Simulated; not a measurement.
# Se6B2Tl2, HSE06: a self-consistent calculation at fixed positions

Program: an electronic-structure code (development build), plane waves with its own PAW datasets. The cell is strained, with displaced atoms. It was generated, and needn't be a real material.

## Input

Lengths are in Å, energies in eV and positions fractional. Keys for the starting density, mixing and convergence are left out.

```yaml
crystal:
  lattice:
    - [-2.883969, -0.0467, 6.337983]
    - [6.183316, 0.04636, -0.028512]
    - [1.695194, 6.031697, 3.13091]
  atoms:
    - { symbol: Se, position: [0.068496, 0.100174, 0.853713] }
    - { symbol: Se, position: [0.950176, 0.46217, 0.13863] }
    - { symbol: B, position: [0.71296, 0.828738, 0.040572] }
    - { symbol: B, position: [0.765037, 0.327121, 0.969067] }
    - { symbol: Se, position: [0.509071, 0.92438, 0.098426] }
    - { symbol: Se, position: [0.624093, 0.580495, 0.882982] }
    - { symbol: Se, position: [0.665307, 0.54203, 0.372821] }
    - { symbol: Se, position: [0.037106, 0.422415, 0.676524] }
    - { symbol: Tl, position: [0.108087, 0.071607, 0.357906] }
    - { symbol: Tl, position: [0.46295, 0.925519, 0.659053] }
kpoints:
  mp_grid: { grid: [2, 2, 2], shift: [0, 0, 0] }
magnetization:
  spin_polarized: false
scf:
  occupations: { method: fermi_dirac, width: 0.0106 }
hamiltonian:
  pseudopotentials: { kind: paw }
  xc: hse06
basis:
  ecutwfc: 420
```

## Result

The hybrid ran on the mesh above. Its free energy and density were then corrected to a 3×4×3 mesh, by adding the change that a PBE run showed between the two meshes.

- Free energy: -56031.2679 eV per cell, -5603.1268 eV per atom (its zero depends on the PAW datasets)
- Valence electrons: 128
- k-points at the start of the run: 8
- Spin: not polarised

Electrons near each atom are the smooth valence density's integral over a sphere (radii in Å: Se 1.40, B 1.15, Tl 1.40). The spheres may overlap, only waves up to 11 Å⁻¹ are summed, and the values aren't ionic charges.

| Atom | Electrons |
|---|---|
| Se 1 | 15.29 |
| Se 2 | 15.03 |
| B 3 | 3.26 |
| B 4 | 2.80 |
| Se 5 | 15.53 |
| Se 6 | 15.12 |
| Se 7 | 14.90 |
| Se 8 | 15.26 |
| Tl 9 | 11.13 |
| Tl 10 | 11.17 |

Long-wave Fourier components of the smooth valence density, as its integral over the cell times exp(-iG·r), in electrons:

| h k l | d, Å | Re | Im |
|---|---|---|---|
| 0 0 1 | 6.031 | 16.0 | 4.84 |
| 1 0 0 | 5.619 | 6.24 | 13.7 |
| 1 0 1 | 5.583 | 6.85 | 14.1 |
| 1 -1 0 | 5.492 | 0.36 | 5.16 |
| 0 1 1 | 5.112 | 8.28 | 6.29 |
| 0 1 0 | 5.071 | -9.31 | -1.04 |
| 1 -1 -1 | 4.096 | 9.85 | 2.43 |
| 1 -1 1 | 4.027 | -16.8 | 11.2 |
| 1 1 1 | 3.530 | -3.67 | -5.28 |
| 1 0 -1 | 3.405 | -11.9 | 2.49 |
| 1 0 2 | 3.381 | -22.6 | 7.58 |
| 2 -1 0 | 3.319 | 12.0 | 10.7 |
| 2 -1 1 | 3.293 | -19.5 | -8.18 |
| 0 1 2 | 3.285 | 7.35 | 3.96 |

This state isn't known to be the ground state.
